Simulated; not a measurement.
# O3LaV, PBE0: a self-consistent calculation at fixed positions

Program: an electronic-structure code (development build), plane waves with its own PAW datasets. The cell matches entry 4124856 of the Crystallography Open Database, at 1.049 times its volume per atom.

## Input

Lengths are in Å, energies in eV and positions fractional. Keys for the starting density, mixing and convergence are left out.

```yaml
crystal:
  lattice:
    - [3.972715, 0.0, 0.0]
    - [0.0, 3.972715, 0.0]
    - [0.0, 0.0, 3.972715]
  atoms:
    - { symbol: O, position: [0.5, 0.5, 0.0] }
    - { symbol: O, position: [0.0, 0.5, 0.5] }
    - { symbol: O, position: [0.5, 0.0, 0.5] }
    - { symbol: La, position: [0.0, 0.0, 0.0] }
    - { symbol: V, position: [0.5, 0.5, 0.5] }
kpoints:
  mp_grid: { grid: [3, 3, 3], shift: [0, 0, 0] }
magnetization:
  spin_polarized: false
scf:
  occupations: { method: gaussian, width: 0.0497 }
hamiltonian:
  pseudopotentials: { kind: paw }
  xc: pbe0
basis:
  ecutwfc: 420
```

## Result

The hybrid ran on the mesh above. Its free energy and density were then corrected to a 5×5×5 mesh, by adding the change that a PBE run showed between the two meshes.

- Free energy: -10872.7711 eV per cell, -2174.5542 eV per atom (its zero depends on the PAW datasets)
- Valence electrons: 42
- k-points at the start of the run: 4
- Spin: not polarised

Electrons near each atom are the smooth valence density's integral over a sphere (radii in Å: O 0.95, La 1.40, V 1.40). The spheres may overlap, only waves up to 11 Å⁻¹ are summed, and the values aren't ionic charges.

| Atom | Electrons |
|---|---|
| O 1 | 5.73 |
| O 2 | 5.73 |
| O 3 | 5.73 |
| La 4 | 7.99 |
| V 5 | 13.04 |

Long-wave Fourier components of the smooth valence density, as the integral over the cell of the density times exp(-iG·r), in electrons:

| h k l | d, Å | Re | Im |
|---|---|---|---|
| 0 0 1 | 3.973 | -9.13 | 0.00 |
| 0 1 0 | 3.973 | -9.13 | 0.00 |
| 1 0 0 | 3.973 | -9.13 | 0.00 |
| 0 1 1 | 2.809 | 7.02 | 0.00 |
| 0 1 -1 | 2.809 | 7.02 | 0.00 |
| 1 0 1 | 2.809 | 7.02 | 0.00 |
| 1 0 -1 | 2.809 | 7.02 | 0.00 |
| 1 1 0 | 2.809 | 7.02 | 0.00 |
| 1 -1 0 | 2.809 | 7.02 | 0.00 |
| 1 1 1 | 2.294 | 6.49 | 0.00 |
| 1 1 -1 | 2.294 | 6.49 | 0.00 |
| 1 -1 1 | 2.294 | 6.49 | 0.00 |
| 1 -1 -1 | 2.294 | 6.49 | 0.00 |
| 0 0 2 | 1.986 | 15.9 | 0.00 |

This state isn't known to be the ground state.
